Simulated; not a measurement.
# Ge2Hg2Ba, PBEsol: a self-consistent calculation at fixed positions

Program: an electronic-structure code (development build), plane waves with its own PAW datasets. The cell is disordered. It was generated, and needn't be a real material.

## Input

Lengths are in Å, energies in eV and positions fractional. Keys for the starting density, mixing and convergence are left out.

```yaml
crystal:
  lattice:
    - [4.610523, -0.229684, 0.20525]
    - [0.480292, 5.0739, -0.689593]
    - [0.315239, -0.0044, 6.182953]
  atoms:
    - { symbol: Ge, position: [0.831259, 0.544811, 0.558187] }
    - { symbol: Ge, position: [0.077432, 0.858889, 0.276835] }
    - { symbol: Hg, position: [0.341972, 0.240744, 0.54582] }
    - { symbol: Hg, position: [0.297403, 0.780445, 0.749486] }
    - { symbol: Ba, position: [0.595928, 0.341948, 0.041301] }
kpoints:
  mp_grid: { grid: [4, 4, 3], shift: [0.5, 0.5, 0.0] }
magnetization:
  spin_polarized: false
scf:
  occupations: { method: fermi_dirac, width: 0.0702 }
  lower_state_search: "off"
hamiltonian:
  pseudopotentials: { kind: paw }
  xc: pbesol
basis:
  ecutwfc: 420
```

## Result

- Free energy: -41705.9897 eV per cell, -8341.1979 eV per atom (its zero depends on the PAW datasets)
- Energy extrapolated to zero smearing: -41705.9611 eV per cell
- Valence electrons: 78
- k-points at the start of the run: 24
- Spin: not polarised

Electrons near each atom are the smooth valence density's integral over a sphere (radii in Å: Ge 1.40, Hg 1.40, Ba 1.40). The spheres may overlap, only waves up to 11 Å⁻¹ are summed, and the values aren't ionic charges.

| Atom | Electrons |
|---|---|
| Ge 1 | 12.78 |
| Ge 2 | 12.60 |
| Hg 3 | 18.65 |
| Hg 4 | 18.63 |
| Ba 5 | 7.34 |

Long-wave Fourier components of the smooth valence density, as its integral over the cell times exp(-iG·r), in electrons:

| h k l | d, Å | Re | Im |
|---|---|---|---|
| 0 0 1 | 6.107 | -23.8 | 12.9 |
| 0 1 0 | 5.093 | -3.29 | 7.03 |
| 1 0 0 | 4.594 | -2.47 | -20.8 |
| 0 1 -1 | 4.198 | 9.68 | 13.0 |
| 1 0 1 | 3.864 | 7.23 | -6.68 |
| 0 1 1 | 3.676 | 1.22 | -0.77 |
| 1 0 -1 | 3.505 | -11.8 | 18.6 |
| 1 1 0 | 3.502 | 6.40 | -1.25 |
| 1 -1 0 | 3.327 | -3.05 | -30.5 |
| 1 -1 1 | 3.142 | -14.5 | 1.78 |
| 1 1 -1 | 3.058 | 7.99 | 5.12 |
| 0 0 2 | 3.054 | -1.07 | -11.9 |
| 1 1 1 | 3.018 | 29.1 | -3.06 |
| 0 1 -2 | 2.789 | -6.89 | -36.4 |

This state isn't known to be the ground state.
